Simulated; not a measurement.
# BiAu2Tl, a composed functional: a self-consistent calculation at fixed positions

Program: an electronic-structure code (development build), plane waves with its own PAW datasets. The cell is disordered. It was generated, and needn't be a real material.

## Input

Lengths are in Å, energies in eV and positions fractional. Keys for the starting density, mixing and convergence are left out.

```yaml
crystal:
  lattice:
    - [4.819837, 0.154476, -0.205819]
    - [-0.623692, 5.173787, -0.316363]
    - [-0.222576, 0.719352, 4.409201]
  atoms:
    - { symbol: Bi, position: [0.023791, 0.844475, 0.80014] }
    - { symbol: Au, position: [0.91844, 0.260245, 0.255536] }
    - { symbol: Au, position: [0.363861, 0.370787, 0.796744] }
    - { symbol: Tl, position: [0.569634, 0.74059, 0.270448] }
kpoints:
  mp_grid: { grid: [4, 4, 4], shift: [0.0, 0.5, 0.0] }
magnetization:
  spin_polarized: false
scf:
  occupations: { method: fermi_dirac }
  lower_state_search: "off"
hamiltonian:
  pseudopotentials: { kind: paw }
  xc: { exchange: r2scan, correlation: pbe }
basis:
  ecutwfc: 500
```

## Result

- Free energy: -50188.0280 eV per cell, -12547.0070 eV per atom (its zero depends on the PAW datasets)
- Energy extrapolated to zero smearing: -50188.0003 eV per cell
- Valence electrons: 66
- k-points at the start of the run: 32
- Spin: not polarised

Electrons near each atom are the smooth valence density's integral over a sphere (radii in Å: Bi 1.40, Au 1.40, Tl 1.40). The spheres may overlap, only waves up to 11 Å⁻¹ are summed, and the values aren't ionic charges.

| Atom | Electrons |
|---|---|
| Bi 1 | 12.70 |
| Au 2 | 17.67 |
| Au 3 | 17.69 |
| Tl 4 | 11.24 |

Long-wave Fourier components of the smooth valence density, as its integral over the cell times exp(-iG·r), in electrons:

| h k l | d, Å | Re | Im |
|---|---|---|---|
| 0 1 0 | 5.176 | -6.10 | -7.72 |
| 1 0 0 | 4.795 | 5.55 | -1.64 |
| 0 0 1 | 4.434 | 5.97 | 0.26 |
| 1 -1 0 | 3.660 | 14.2 | 10.8 |
| 0 1 1 | 3.545 | -4.28 | -3.60 |
| 1 0 -1 | 3.390 | -19.4 | 0.20 |
| 1 1 0 | 3.390 | 7.48 | 0.51 |
| 0 1 -1 | 3.214 | 2.17 | 1.57 |
| 1 0 1 | 3.135 | 19.7 | -7.69 |
| 1 -1 -1 | 3.022 | -18.0 | -20.9 |
| 1 1 1 | 2.706 | -28.9 | 6.81 |
| 1 1 -1 | 2.681 | 31.2 | 4.57 |
| 1 -1 1 | 2.658 | 23.1 | 12.8 |
| 0 2 0 | 2.588 | -18.9 | 16.8 |

This state isn't known to be the ground state.
